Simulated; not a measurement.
# Si12S12Zr12, r2SCAN: a self-consistent calculation at fixed positions

Program: an electronic-structure code (development build), plane waves with its own PAW datasets. The cell is a slab in vacuum. It was generated, and needn't be a real material.

## Input

Lengths are in Å, energies in eV and positions fractional. Keys for the starting density, mixing and convergence are left out.

```yaml
crystal:
  lattice:
    - [3.611366, 0.0, 0.0]
    - [0.133827, -8.087, 0.0]
    - [0.0, 0.0, 36.25772733]
  atoms:
    - { symbol: Si, position: [0.040768, 0.008405, 0.23646663] }
    - { symbol: Si, position: [0.987442, 0.008236, 0.33184134] }
    - { symbol: Si, position: [0.027227, 0.026727, 0.42769037] }
    - { symbol: Si, position: [0.934626, 0.007584, 0.52735169] }
    - { symbol: Si, position: [0.933608, 0.028476, 0.61555461] }
    - { symbol: Si, position: [0.940187, 0.042667, 0.71741069] }
    - { symbol: Si, position: [0.464986, 0.011519, 0.27900248] }
    - { symbol: Si, position: [0.444795, 0.023552, 0.380707] }
    - { symbol: Si, position: [0.462003, 0.040725, 0.47444453] }
    - { symbol: Si, position: [0.490803, 0.03185, 0.57410585] }
    - { symbol: Si, position: [0.43321, 0.058938, 0.66947402] }
    - { symbol: Si, position: [0.465044, 0.049163, 0.76556722] }
    - { symbol: S, position: [0.481239, 0.644647, 0.23855287] }
    - { symbol: S, position: [0.488295, 0.623622, 0.32955958] }
    - { symbol: S, position: [0.501906, 0.641727, 0.42285367] }
    - { symbol: S, position: [0.535147, 0.668173, 0.53031359] }
    - { symbol: S, position: [0.454625, 0.671466, 0.62063642] }
    - { symbol: S, position: [0.456688, 0.695489, 0.71477062] }
    - { symbol: S, position: [0.048274, 0.403474, 0.27734004] }
    - { symbol: S, position: [0.958737, 0.400395, 0.37504703] }
    - { symbol: S, position: [0.95854, 0.429429, 0.47744853] }
    - { symbol: S, position: [0.916685, 0.406991, 0.56742428] }
    - { symbol: S, position: [0.898499, 0.424701, 0.66301697] }
    - { symbol: S, position: [0.939283, 0.451348, 0.76307215] }
    - { symbol: Zr, position: [0.489489, 0.242883, 0.23443279] }
    - { symbol: Zr, position: [0.45675, 0.272722, 0.3260345] }
    - { symbol: Zr, position: [0.450856, 0.274004, 0.41790283] }
    - { symbol: Zr, position: [0.473908, 0.27897, 0.52347765] }
    - { symbol: Zr, position: [0.450735, 0.29868, 0.61654721] }
    - { symbol: Zr, position: [0.461292, 0.30354, 0.72018735] }
    - { symbol: Zr, position: [0.978987, 0.74697, 0.27892764] }
    - { symbol: Zr, position: [0.986005, 0.770112, 0.38102134] }
    - { symbol: Zr, position: [0.958912, 0.76643, 0.47231807] }
    - { symbol: Zr, position: [0.951178, 0.793467, 0.57542028] }
    - { symbol: Zr, position: [0.939677, 0.788584, 0.670374] }
    - { symbol: Zr, position: [0.963074, 0.8033, 0.76183912] }
kpoints:
  mp_grid: { grid: [5, 3, 1], shift: [0.5, 0.0, 0.0] }
magnetization:
  spin_polarized: false
scf:
  occupations: { method: cold, width: 0.1437 }
  lower_state_search: "off"
hamiltonian:
  pseudopotentials: { kind: paw }
  xc: r2scan
efield:
  axis: 3
  dipole_correction: true
  amplitude: -0.281
basis:
  ecutwfc: 500
```

## Result

- Free energy: -68912.5769 eV per cell, -1914.2382 eV per atom (its zero depends on the PAW datasets)
- Energy extrapolated to zero smearing: -68912.5750 eV per cell
- Valence electrons: 264
- k-points at the start of the run: 8
- Spin: not polarised

Electrons near each atom are the smooth valence density's integral over a sphere (radii in Å: Si 1.40, S 1.32, Zr 1.40). The spheres may overlap, only waves up to 11 Å⁻¹ are summed, and the values aren't ionic charges.

| Atom | Electrons |
|---|---|
| Si 1 | 3.67 |
| Si 2 | 3.61 |
| Si 3 | 3.91 |
| Si 4 | 3.73 |
| Si 5 | 3.91 |
| Si 6 | 3.81 |
| Si 7 | 3.89 |
| Si 8 | 3.92 |
| Si 9 | 3.65 |
| Si 10 | 4.05 |
| Si 11 | 3.58 |
| Si 12 | 3.43 |
| S 13 | 5.41 |
| S 14 | 5.39 |
| S 15 | 5.50 |
| S 16 | 5.43 |
| S 17 | 5.47 |
| S 18 | 5.54 |
| S 19 | 5.47 |
| S 20 | 5.49 |
| S 21 | 5.36 |
| S 22 | 5.50 |
| S 23 | 5.40 |
| S 24 | 5.31 |
| Zr 25 | 10.13 |
| Zr 26 | 10.06 |
| Zr 27 | 10.17 |
| Zr 28 | 10.09 |
| Zr 29 | 10.08 |
| Zr 30 | 9.99 |
| Zr 31 | 10.17 |
| Zr 32 | 10.15 |
| Zr 33 | 9.99 |
| Zr 34 | 10.47 |
| Zr 35 | 10.14 |
| Zr 36 | 10.08 |

Long-wave Fourier components of the smooth valence density, as its integral over the cell times exp(-iG·r), in electrons:

| h k l | d, Å | Re | Im |
|---|---|---|---|
| 0 0 1 | 36.258 | -140 | -1.27 |
| 0 0 2 | 18.129 | -36.6 | -0.67 |
| 0 0 3 | 12.086 | 36.9 | 2.58 |
| 0 0 4 | 9.064 | 28.8 | -1.83 |
| 0 1 0 | 8.087 | -5.77 | 4.07 |
| 0 1 1 | 7.893 | -4.26 | 0.23 |
| 0 1 -1 | 7.893 | 13.0 | -5.04 |
| 0 1 2 | 7.386 | -0.85 | -2.27 |
| 0 1 -2 | 7.386 | 0.98 | 1.01 |
| 0 0 5 | 7.252 | -4.82 | 1.56 |
| 0 1 3 | 6.721 | 3.24 | 0.16 |
| 0 1 -3 | 6.721 | -10.0 | 1.96 |
| 0 0 6 | 6.043 | -32.7 | -3.35 |
| 0 1 4 | 6.035 | 1.27 | 2.49 |

This state isn't known to be the ground state.
